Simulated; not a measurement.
# CaB6, PBE: a self-consistent calculation at fixed positions

Program: an electronic-structure code (development build), plane waves with its own PAW datasets. The cell is a known structure type with other elements put in, at an estimated volume. It was generated, and needn't be a real material.

## Input

Lengths are in Å, energies in eV and positions fractional. Keys for the starting density, mixing and convergence are left out.

```yaml
crystal:
  lattice:
    - [4.062327, 0.0, 0.0]
    - [0.0, 4.062327, 0.0]
    - [0.0, 0.0, 4.062327]
  atoms:
    - { symbol: Ca, position: [0.0, 0.0, 0.0] }
    - { symbol: B, position: [0.5, 0.5, 0.207] }
    - { symbol: B, position: [0.5, 0.5, 0.793] }
    - { symbol: B, position: [0.207, 0.5, 0.5] }
    - { symbol: B, position: [0.793, 0.5, 0.5] }
    - { symbol: B, position: [0.5, 0.207, 0.5] }
    - { symbol: B, position: [0.5, 0.793, 0.5] }
kpoints:
  mp_grid: { grid: [5, 5, 5], shift: [0.5, 0.5, 0.5] }
magnetization:
  spin_polarized: false
scf:
  occupations: { method: fermi_dirac, width: 0.0414 }
  lower_state_search: "off"
hamiltonian:
  pseudopotentials: { kind: paw }
  xc: pbe
basis:
  ecutwfc: 420
```

## Result

- Free energy: -2754.9414 eV per cell, -393.5631 eV per atom (its zero depends on the PAW datasets)
- Energy extrapolated to zero smearing: -2754.9414 eV per cell
- Valence electrons: 28
- k-points at the start of the run: 10
- Spin: not polarised

Electrons near each atom are the smooth valence density's integral over a sphere (radii in Å: Ca 1.40, B 1.15). The spheres may overlap, only waves up to 11 Å⁻¹ are summed, and the values aren't ionic charges.

| Atom | Electrons |
|---|---|
| Ca 1 | 8.39 |
| B 2 | 3.81 |
| B 3 | 3.81 |
| B 4 | 3.81 |
| B 5 | 3.81 |
| B 6 | 3.81 |
| B 7 | 3.81 |

Long-wave Fourier components of the smooth valence density, as its integral over the cell times exp(-iG·r), in electrons:

| h k l | d, Å | Re | Im |
|---|---|---|---|
| 0 0 1 | 4.062 | -0.16 | 0.00 |
| 0 1 0 | 4.062 | -0.16 | 0.00 |
| 1 0 0 | 4.062 | -0.16 | 0.00 |
| 0 1 1 | 2.873 | 6.64 | 0.00 |
| 0 1 -1 | 2.873 | 6.64 | 0.00 |
| 1 0 1 | 2.873 | 6.64 | 0.00 |
| 1 0 -1 | 2.873 | 6.64 | 0.00 |
| 1 1 0 | 2.873 | 6.64 | 0.00 |
| 1 -1 0 | 2.873 | 6.64 | 0.00 |
| 1 1 1 | 2.345 | 5.93 | 0.00 |
| 1 1 -1 | 2.345 | 5.93 | 0.00 |
| 1 -1 1 | 2.345 | 5.93 | 0.00 |
| 1 -1 -1 | 2.345 | 5.93 | 0.00 |
| 0 0 2 | 2.031 | 4.99 | 0.00 |

This state isn't known to be the ground state.
